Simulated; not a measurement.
# P3TiLa, HSE06: a self-consistent calculation at fixed positions

Program: an electronic-structure code (development build), plane waves with its own PAW datasets. The cell is a known structure type with other elements put in, then strained and with its atoms displaced. It was generated, and needn't be a real material.

## Input

Lengths are in Å, energies in eV and positions fractional. Keys for the starting density, mixing and convergence are left out.

```yaml
crystal:
  lattice:
    - [4.404056, 0.001491, 0.000487]
    - [0.001491, 4.413162, 0.009521]
    - [0.000487, 0.009521, 4.387175]
  atoms:
    - { symbol: P, position: [0.48757, 0.49538, 0.018625] }
    - { symbol: P, position: [0.003078, 0.505188, 0.498907] }
    - { symbol: P, position: [0.485278, 0.999628, 0.50037] }
    - { symbol: Ti, position: [0.491512, 0.50217, 0.499512] }
    - { symbol: La, position: [0.011853, 0.991033, 0.000597] }
kpoints:
  mp_grid: { grid: [3, 3, 3], shift: [0, 0, 0] }
magnetization:
  spin_polarized: false
scf:
  occupations: { method: fermi_dirac }
hamiltonian:
  pseudopotentials: { kind: paw }
  xc: hse06
basis:
  ecutwfc: 420
```

## Result

The hybrid ran on the mesh above. Its free energy and density were then corrected to a 4×4×4 mesh, by adding the change that a PBE run showed between the two meshes.

- Free energy: -11024.2130 eV per cell, -2204.8426 eV per atom (its zero depends on the PAW datasets)
- Valence electrons: 38
- k-points at the start of the run: 14
- Spin: not polarised

Electrons near each atom are the smooth valence density's integral over a sphere (radii in Å: P 1.39, Ti 1.40, La 1.40). The spheres may overlap, only waves up to 11 Å⁻¹ are summed, and the values aren't ionic charges.

| Atom | Electrons |
|---|---|
| P 1 | 4.91 |
| P 2 | 4.88 |
| P 3 | 4.88 |
| Ti 4 | 12.37 |
| La 5 | 8.20 |

Long-wave Fourier components of the smooth valence density, as its integral over the cell times exp(-iG·r), in electrons:

| h k l | d, Å | Re | Im |
|---|---|---|---|
| 0 1 0 | 4.413 | -6.01 | 0.53 |
| 1 0 0 | 4.404 | -6.01 | -1.61 |
| 0 0 1 | 4.387 | -6.04 | -0.43 |
| 1 1 0 | 3.118 | 9.87 | 0.34 |
| 0 1 1 | 3.118 | 9.87 | 0.28 |
| 1 -1 0 | 3.116 | 9.81 | -0.16 |
| 1 0 1 | 3.108 | 9.82 | 0.38 |
| 1 0 -1 | 3.108 | 9.85 | -0.08 |
| 0 1 -1 | 3.105 | 9.83 | -0.25 |
| 1 1 1 | 2.546 | -0.04 | -0.33 |
| 1 -1 -1 | 2.544 | -0.08 | -0.44 |
| 1 1 -1 | 2.538 | -0.11 | 0.04 |
| 1 -1 1 | 2.537 | -0.11 | -0.82 |
| 0 2 0 | 2.207 | 9.12 | 0.07 |

This state isn't known to be the ground state.
